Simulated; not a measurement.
# Os2Bi2Ga2O4, a composed functional: a self-consistent calculation at fixed positions

Program: an electronic-structure code (development build), plane waves with its own PAW datasets. The cell is a known structure type with other elements put in, at an estimated volume. It was generated, and needn't be a real material.

## Input

Lengths are in Å, energies in eV and positions fractional. Keys for the starting density, mixing and convergence are left out.

```yaml
crystal:
  lattice:
    - [-5.096831, 0.0, 0.0]
    - [0.0, -5.04973, 0.0]
    - [2.548415, 0.0, 5.627166]
  atoms:
    - { symbol: Os, position: [0.385, 0.75, 0.77] }
    - { symbol: Os, position: [0.615, 0.25, 0.23] }
    - { symbol: Bi, position: [0.09, 0.75, 0.18] }
    - { symbol: Bi, position: [0.91, 0.25, 0.82] }
    - { symbol: Ga, position: [0.75, 0.75, 0.5] }
    - { symbol: Ga, position: [0.25, 0.25, 0.5] }
    - { symbol: O, position: [0.75, 0.0, 0.0] }
    - { symbol: O, position: [0.25, 0.5, 0.0] }
    - { symbol: O, position: [0.25, 0.0, 0.0] }
    - { symbol: O, position: [0.75, 0.5, 0.0] }
kpoints:
  mp_grid: { grid: [3, 2, 2], shift: [0, 0, 0] }
magnetization:
  spin_polarized: false
scf:
  occupations: { method: fermi_dirac }
hamiltonian:
  pseudopotentials: { kind: paw }
  xc: { exchange: pbesol, correlation: pbesol, exx: { coeff: 0.183 } }
basis:
  ecutwfc: 420
```

## Result

The hybrid ran on the mesh above. Its free energy and density were then corrected to a 4×4×3 mesh, by adding the change that a PBEsol run showed between the two meshes.

- Free energy: -56840.3241 eV per cell, -5684.0324 eV per atom (its zero depends on the PAW datasets)
- Valence electrons: 112
- k-points at the start of the run: 8
- Spin: not polarised

Electrons near each atom are the smooth valence density's integral over a sphere (radii in Å: Os 1.40, Bi 1.40, Ga 1.40, O 0.95). The spheres may overlap, only waves up to 11 Å⁻¹ are summed, and the values aren't ionic charges.

| Atom | Electrons |
|---|---|
| Os 1 | 14.53 |
| Os 2 | 14.53 |
| Bi 3 | 13.30 |
| Bi 4 | 13.30 |
| Ga 5 | 11.81 |
| Ga 6 | 11.81 |
| O 7 | 5.82 |
| O 8 | 5.82 |
| O 9 | 5.82 |
| O 10 | 5.82 |

Long-wave Fourier components of the smooth valence density, as its integral over the cell times exp(-iG·r), in electrons:

| h k l | d, Å | Re | Im |
|---|---|---|---|
| 0 0 1 | 5.627 | 12.4 | 0.00 |
| 1 0 0 | 4.643 | 0.03 | 0.00 |
| 0 1 1 | 3.758 | -4.26 | 0.00 |
| 0 1 -1 | 3.758 | 4.26 | 0.00 |
| 1 1 0 | 3.418 | 3.80 | 0.00 |
| 1 1 -1 | 3.418 | -3.78 | 0.00 |
| 1 -1 0 | 3.418 | -3.80 | 0.00 |
| 1 -1 -1 | 3.418 | 3.78 | 0.00 |
| 1 0 1 | 3.021 | 8.21 | 0.00 |
| 1 0 -2 | 3.021 | 8.24 | 0.00 |
| 0 0 2 | 2.814 | 8.92 | 0.00 |
| 1 1 1 | 2.593 | 42.2 | 0.00 |
| 1 -1 1 | 2.593 | -42.2 | 0.00 |
| 1 1 -2 | 2.593 | -42.3 | 0.00 |

This state isn't known to be the ground state.
